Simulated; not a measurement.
# Br4Sb4Se4, a composed functional: a self-consistent calculation at fixed positions

Program: an electronic-structure code (development build), plane waves with its own PAW datasets. The cell is a known structure type with other elements put in, then strained and with its atoms displaced. It was generated, and needn't be a real material.

## Input

Lengths are in Å, energies in eV and positions fractional. Keys for the starting density, mixing and convergence are left out.

```yaml
crystal:
  lattice:
    - [6.874371, 0.112706, -0.054954]
    - [0.112706, 6.85295, -0.100536]
    - [-0.054954, -0.100536, 6.990838]
  atoms:
    - { symbol: Br, position: [0.978637, 0.979868, 0.998596] }
    - { symbol: Br, position: [0.505203, 0.976739, 0.492976] }
    - { symbol: Br, position: [0.484838, 0.510944, 0.012445] }
    - { symbol: Br, position: [0.011795, 0.482581, 0.50236] }
    - { symbol: Sb, position: [0.631307, 0.632943, 0.646135] }
    - { symbol: Sb, position: [0.881704, 0.372101, 0.127037] }
    - { symbol: Sb, position: [0.12146, 0.880507, 0.381854] }
    - { symbol: Sb, position: [0.384078, 0.152622, 0.894142] }
    - { symbol: Se, position: [0.360448, 0.390121, 0.390446] }
    - { symbol: Se, position: [0.129324, 0.63054, 0.85908] }
    - { symbol: Se, position: [0.862172, 0.13604, 0.640228] }
    - { symbol: Se, position: [0.615268, 0.888902, 0.115234] }
kpoints:
  mp_grid: { grid: [3, 3, 3], shift: [0.5, 0.5, 0.5] }
magnetization:
  spin_polarized: false
scf:
  occupations: { method: fermi_dirac, width: 0.0332 }
  lower_state_search: "off"
hamiltonian:
  pseudopotentials: { kind: paw }
  xc: { exchange: b88, correlation: pbe }
basis:
  ecutwfc: 420
```

## Result

- Free energy: -59114.1880 eV per cell, -4926.1823 eV per atom (its zero depends on the PAW datasets)
- Energy extrapolated to zero smearing: -59114.1748 eV per cell
- Valence electrons: 152
- k-points at the start of the run: 14
- Spin: not polarised

Electrons near each atom are the smooth valence density's integral over a sphere (radii in Å: Br 1.40, Sb 1.40, Se 1.40). The spheres may overlap, only waves up to 11 Å⁻¹ are summed, and the values aren't ionic charges.

| Atom | Electrons |
|---|---|
| Br 1 | 6.04 |
| Br 2 | 6.05 |
| Br 3 | 6.09 |
| Br 4 | 6.07 |
| Sb 5 | 12.84 |
| Sb 6 | 12.82 |
| Sb 7 | 12.79 |
| Sb 8 | 12.84 |
| Se 9 | 14.81 |
| Se 10 | 14.81 |
| Se 11 | 14.78 |
| Se 12 | 14.84 |

Long-wave Fourier components of the smooth valence density, as its integral over the cell times exp(-iG·r), in electrons:

| h k l | d, Å | Re | Im |
|---|---|---|---|
| 0 0 1 | 6.988 | 1.47 | 3.37 |
| 1 0 0 | 6.871 | -0.39 | -0.35 |
| 0 1 0 | 6.848 | -1.27 | -0.46 |
| 0 1 -1 | 4.963 | 3.55 | 4.56 |
| 1 0 -1 | 4.937 | 0.06 | -0.78 |
| 1 1 0 | 4.931 | -0.24 | 7.40 |
| 1 0 1 | 4.863 | -5.73 | 5.80 |
| 0 1 1 | 4.822 | 1.35 | -0.28 |
| 1 -1 0 | 4.774 | -2.12 | 9.28 |
| 1 1 -1 | 4.090 | -13.9 | -3.03 |
| 1 1 1 | 3.970 | -18.7 | 5.36 |
| 1 -1 1 | 3.959 | -14.8 | -2.82 |
| 1 -1 -1 | 3.924 | -14.8 | 0.21 |
| 0 0 2 | 3.494 | 13.7 | -0.44 |

This state isn't known to be the ground state.
